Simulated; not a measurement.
# H4PtNa2, PBE: a self-consistent calculation at fixed positions

Program: an electronic-structure code (development build), plane waves with its own PAW datasets. The cell is strained, with displaced atoms. It was generated, and needn't be a real material.

## Input

Lengths are in Å, energies in eV and positions fractional. Keys for the starting density, mixing and convergence are left out.

```yaml
crystal:
  lattice:
    - [-2.719698, 2.716756, 3.487104]
    - [2.738683, -2.728514, 3.510929]
    - [2.69703, 2.705846, -3.496216]
  atoms:
    - { symbol: H, position: [0.219906, 0.22289, 0.442167] }
    - { symbol: H, position: [0.21838, 0.786966, 0.006843] }
    - { symbol: H, position: [0.782261, 0.783598, 0.572257] }
    - { symbol: H, position: [0.787036, 0.208837, 0.99812] }
    - { symbol: Pt, position: [0.992468, 0.991097, 0.985301] }
    - { symbol: Na, position: [0.753875, 0.254019, 0.505537] }
    - { symbol: Na, position: [0.2483, 0.752711, 0.50123] }
kpoints:
  mp_grid: { grid: [4, 4, 5], shift: [0.0, 0.0, 0.5] }
magnetization:
  spin_polarized: false
scf:
  occupations: { method: fermi_dirac }
  lower_state_search: "off"
hamiltonian:
  pseudopotentials: { kind: paw }
  xc: pbe
basis:
  ecutwfc: 420
```

## Result

- Free energy: -15561.7945 eV per cell, -2223.1135 eV per atom (its zero depends on the PAW datasets)
- Energy extrapolated to zero smearing: -15561.7945 eV per cell
- Valence electrons: 40
- k-points at the start of the run: 42
- Spin: not polarised

Electrons near each atom are the smooth valence density's integral over a sphere (radii in Å: H 0.66, Pt 1.40, Na 1.40). The spheres may overlap, only waves up to 11 Å⁻¹ are summed, and the values aren't ionic charges.

| Atom | Electrons |
|---|---|
| H 1 | 0.66 |
| H 2 | 0.70 |
| H 3 | 0.75 |
| H 4 | 0.71 |
| Pt 5 | 17.36 |
| Na 6 | 8.20 |
| Na 7 | 8.20 |

Long-wave Fourier components of the smooth valence density, as its integral over the cell times exp(-iG·r), in electrons:

| h k l | d, Å | Re | Im |
|---|---|---|---|
| 0 1 0 | 4.304 | 14.7 | 0.78 |
| 0 1 -1 | 4.293 | 14.6 | -0.48 |
| 1 0 -1 | 4.282 | 14.7 | -0.61 |
| 1 0 0 | 4.279 | 14.9 | 0.64 |
| 1 -1 0 | 3.855 | -1.22 | -0.25 |
| 0 0 1 | 3.823 | -1.35 | 1.60 |
| 1 1 -1 | 3.499 | 1.39 | 0.28 |
| 1 -1 -1 | 2.718 | 20.1 | -0.59 |
| 1 -1 1 | 2.711 | 20.1 | 0.83 |
| 0 2 -1 | 2.599 | 21.9 | -0.12 |
| 1 1 0 | 2.583 | 21.7 | 0.65 |
| 2 0 -1 | 2.583 | 21.7 | 0.17 |
| 1 1 -2 | 2.579 | 21.7 | -0.62 |
| 1 -2 0 | 2.307 | 7.24 | -0.49 |

This state isn't known to be the ground state.
